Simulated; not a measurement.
# C2H4, PBE: a self-consistent calculation at fixed positions

Program: an electronic-structure code (development build), plane waves with its own PAW datasets. The system is an isolated atom, molecule or cluster in a periodic box.

## Input

Lengths are in Å, energies in eV and positions fractional. Keys for the starting density, mixing and convergence are left out.

```yaml
crystal:
  lattice:
    - [11.577456, 0.0, 0.0]
    - [0.0, 11.601791, 0.0]
    - [0.0, 0.0, 10.916482]
  atoms:
    - { symbol: C, position: [0.450265047, 0.506434851, 0.470307365] }
    - { symbol: C, position: [0.549256155, 0.493156907, 0.530918883] }
    - { symbol: H, position: [0.413696391, 0.593921194, 0.470556861] }
    - { symbol: H, position: [0.406932363, 0.433056762, 0.431571416] }
    - { symbol: H, position: [0.585311371, 0.406078806, 0.528752071] }
    - { symbol: H, position: [0.593067637, 0.560306953, 0.568428584] }
kpoints:
  mp_grid: { grid: [1, 1, 1], shift: [0.0, 0.0, 0.0] }
magnetization:
  spin_polarized: false
scf:
  occupations: { method: fermi_dirac }
  lower_state_search: "off"
hamiltonian:
  pseudopotentials: { kind: paw }
  xc: pbe
basis:
  ecutwfc: 420
```

## Result

- Free energy: -565.1710 eV per cell, -94.1952 eV per atom (its zero depends on the PAW datasets)
- Energy extrapolated to zero smearing: -565.1710 eV per cell
- Valence electrons: 12
- k-points at the start of the run: 1
- Spin: not polarised

Electrons near each atom are the smooth valence density's integral over a sphere (radii in Å: C 1.06, H 0.66). The spheres may overlap, only waves up to 11 Å⁻¹ are summed, and the values aren't ionic charges.

| Atom | Electrons |
|---|---|
| C 1 | 4.57 |
| C 2 | 4.65 |
| H 3 | 0.86 |
| H 4 | 0.89 |
| H 5 | 0.87 |
| H 6 | 0.97 |

Long-wave Fourier components of the smooth valence density, as its integral over the cell times exp(-iG·r), in electrons:

| h k l | d, Å | Re | Im |
|---|---|---|---|
| 0 1 0 | 11.602 | -11.1 | -0.05 |
| 1 0 0 | 11.578 | -10.6 | -0.02 |
| 0 0 1 | 10.916 | -11.2 | 0.03 |
| 1 1 0 | 8.195 | 10.1 | 0.05 |
| 1 -1 0 | 8.195 | 9.67 | -0.03 |
| 0 1 1 | 7.950 | 10.4 | 0.01 |
| 0 1 -1 | 7.950 | 10.4 | 0.07 |
| 1 0 1 | 7.942 | 8.93 | -0.01 |
| 1 0 -1 | 7.942 | 10.9 | 0.04 |
| 1 1 1 | 6.554 | -8.57 | -0.01 |
| 1 1 -1 | 6.554 | -10.4 | -0.08 |
| 1 -1 1 | 6.554 | -8.10 | 0.05 |
| 1 -1 -1 | 6.554 | -9.87 | 0.01 |
| 0 2 0 | 5.801 | 8.94 | 0.07 |

This state isn't known to be the ground state.
